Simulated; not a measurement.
# SrRuO2, r2SCAN with spin-orbit coupling: a self-consistent calculation at fixed positions

Program: an electronic-structure code (development build), plane waves with its own PAW datasets. The cell is a known structure type with other elements put in, then strained and with its atoms displaced. It was generated, and needn't be a real material.

## Input

Lengths are in Å, energies in eV and positions fractional. Keys for the starting density, mixing and convergence are left out.

```yaml
crystal:
  lattice:
    - [3.978054, 0.122293, 0.032852]
    - [0.122293, 3.975788, 0.00308]
    - [0.028602, 0.002681, 3.572391]
  atoms:
    - { symbol: Sr, position: [0.489056, 0.443846, 0.494129] }
    - { symbol: Ru, position: [0.969587, 0.981993, 0.006426], spin: 2, spin_axis: [0.00801, 0.00075, 0.99997] }
    - { symbol: O, position: [0.537909, 0.076545, 0.931869] }
    - { symbol: O, position: [0.97445, 0.477318, 0.028663] }
kpoints:
  mp_grid: { grid: [5, 5, 5], shift: [0.0, 0.0, 0.5] }
magnetization:
  noncollinear: true
  spin_orbit: true
scf:
  occupations: { method: methfessel_paxton, width: 0.0255 }
hamiltonian:
  pseudopotentials: { kind: paw_fr }
  xc: r2scan
basis:
  ecutwfc: 500
```

## Result

- Free energy: -10572.7488 eV per cell, -2643.1872 eV per atom (its zero depends on the PAW datasets)
- Energy extrapolated to zero smearing: -10572.7488 eV per cell
- Valence electrons: 38
- k-points at the start of the run: 125
- Spin: spinor wavefunctions
- Total spin moment of the cell: about (0.0, 0.0, 2.0) μB

Electrons near each atom are the smooth valence density's integral over a sphere (radii in Å: Sr 1.40, Ru 1.40, O 0.95). The spheres may overlap, only waves up to 11 Å⁻¹ are summed, and the values aren't ionic charges. The spin moments are the program's own, under a smooth weight round each atom that overlaps its neighbours', so an atom can show some of a neighbour's spin and they needn't add up to the total.

| Atom | Electrons | Spin moment (x, y, z), μB |
|---|---|---|
| Sr 1 | 8.26 | 0.00, 0.00, 0.00 |
| Ru 2 | 15.71 | 0.01, 0.00, 1.40 |
| O 3 | 5.88 | 0.00, 0.00, 0.36 |
| O 4 | 5.76 | 0.00, 0.00, 0.34 |

Long-wave Fourier components of the smooth valence density, as its integral over the cell times exp(-iG·r), in electrons:

| h k l | d, Å | Re | Im |
|---|---|---|---|
| 1 0 0 | 3.972 | 5.55 | 3.85 |
| 0 1 0 | 3.970 | 5.37 | -3.94 |
| 0 0 1 | 3.572 | 14.5 | 0.51 |
| 1 1 0 | 2.898 | 5.53 | 6.27 |
| 1 -1 0 | 2.725 | 4.54 | -1.58 |
| 1 0 1 | 2.678 | 12.5 | 0.85 |
| 0 1 1 | 2.656 | 12.0 | 2.05 |
| 0 1 -1 | 2.654 | 10.7 | -2.09 |
| 1 0 -1 | 2.635 | 12.6 | 5.97 |
| 1 1 1 | 2.264 | -2.94 | 1.10 |
| 1 1 -1 | 2.237 | -0.88 | 2.81 |
| 1 -1 1 | 2.178 | -2.06 | -0.66 |
| 1 -1 -1 | 2.156 | -2.77 | 1.63 |
| 2 0 0 | 1.986 | 13.3 | 2.02 |

This state isn't known to be the ground state.
